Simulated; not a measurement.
# O6Si2Nd2, r2SCAN: a self-consistent calculation at fixed positions

Program: an electronic-structure code (development build), plane waves with its own PAW datasets. The cell is a known structure type with other elements put in, at an estimated volume. It was generated, and needn't be a real material.

## Input

Lengths are in Å, energies in eV and positions fractional. Keys for the starting density, mixing and convergence are left out.

```yaml
crystal:
  lattice:
    - [6.64551355, 0.0, 0.0]
    - [0.0, 5.3222729, 0.0]
    - [-1.34616691, 0.0, 4.1703004]
  atoms:
    - { symbol: O, position: [0.38, 0.25, 0.319] }
    - { symbol: O, position: [0.62, 0.75, 0.681] }
    - { symbol: Si, position: [0.257, 0.25, 0.002] }
    - { symbol: Si, position: [0.743, 0.75, 0.998] }
    - { symbol: Nd, position: [0.776, 0.25, 0.62] }
    - { symbol: Nd, position: [0.224, 0.75, 0.38] }
    - { symbol: O, position: [0.174, 0.02, 0.839] }
    - { symbol: O, position: [0.826, 0.52, 0.161] }
    - { symbol: O, position: [0.826, 0.98, 0.161] }
    - { symbol: O, position: [0.174, 0.48, 0.839] }
kpoints:
  mp_grid: { grid: [3, 4, 4], shift: [0.5, 0.5, 0.0] }
magnetization:
  spin_polarized: false
scf:
  occupations: { method: fermi_dirac }
  lower_state_search: standard
hamiltonian:
  pseudopotentials: { kind: paw }
  xc: r2scan
basis:
  ecutwfc: 500
```

## Result

- Free energy: -19381.0928 eV per cell, -1938.1093 eV per atom (its zero depends on the PAW datasets)
- Energy extrapolated to zero smearing: -19380.6981 eV per cell
- Valence electrons: 72
- k-points at the start of the run: 14
- Spin: not polarised

Electrons near each atom are the smooth valence density's integral over a sphere (radii in Å: O 0.95, Si 1.40, Nd 1.40). The spheres may overlap, only waves up to 11 Å⁻¹ are summed, and the values aren't ionic charges.

| Atom | Electrons |
|---|---|
| O 1 | 6.03 |
| O 2 | 6.03 |
| Si 3 | 9.64 |
| Si 4 | 9.64 |
| Nd 5 | 11.46 |
| Nd 6 | 11.46 |
| O 7 | 5.98 |
| O 8 | 5.98 |
| O 9 | 5.98 |
| O 10 | 5.98 |

Long-wave Fourier components of the smooth valence density, as its integral over the cell times exp(-iG·r), in electrons:

| h k l | d, Å | Re | Im |
|---|---|---|---|
| 1 0 0 | 6.324 | 5.65 | 0.00 |
| 0 0 1 | 4.170 | -2.63 | 0.00 |
| 1 0 -1 | 4.110 | 8.94 | 0.00 |
| 1 1 0 | 4.072 | 4.43 | 0.00 |
| 1 -1 0 | 4.072 | -4.43 | 0.00 |
| 0 1 1 | 3.283 | 3.36 | 0.00 |
| 0 1 -1 | 3.283 | -3.36 | 0.00 |
| 1 1 -1 | 3.253 | -20.2 | 0.00 |
| 1 -1 -1 | 3.253 | 20.2 | 0.00 |
| 2 0 0 | 3.162 | -26.1 | 0.00 |
| 1 0 1 | 3.074 | 4.66 | 0.00 |
| 2 0 -1 | 3.003 | -16.9 | 0.00 |
| 2 1 0 | 2.719 | 10.7 | 0.00 |
| 2 -1 0 | 2.719 | -10.7 | 0.00 |

This state isn't known to be the ground state.
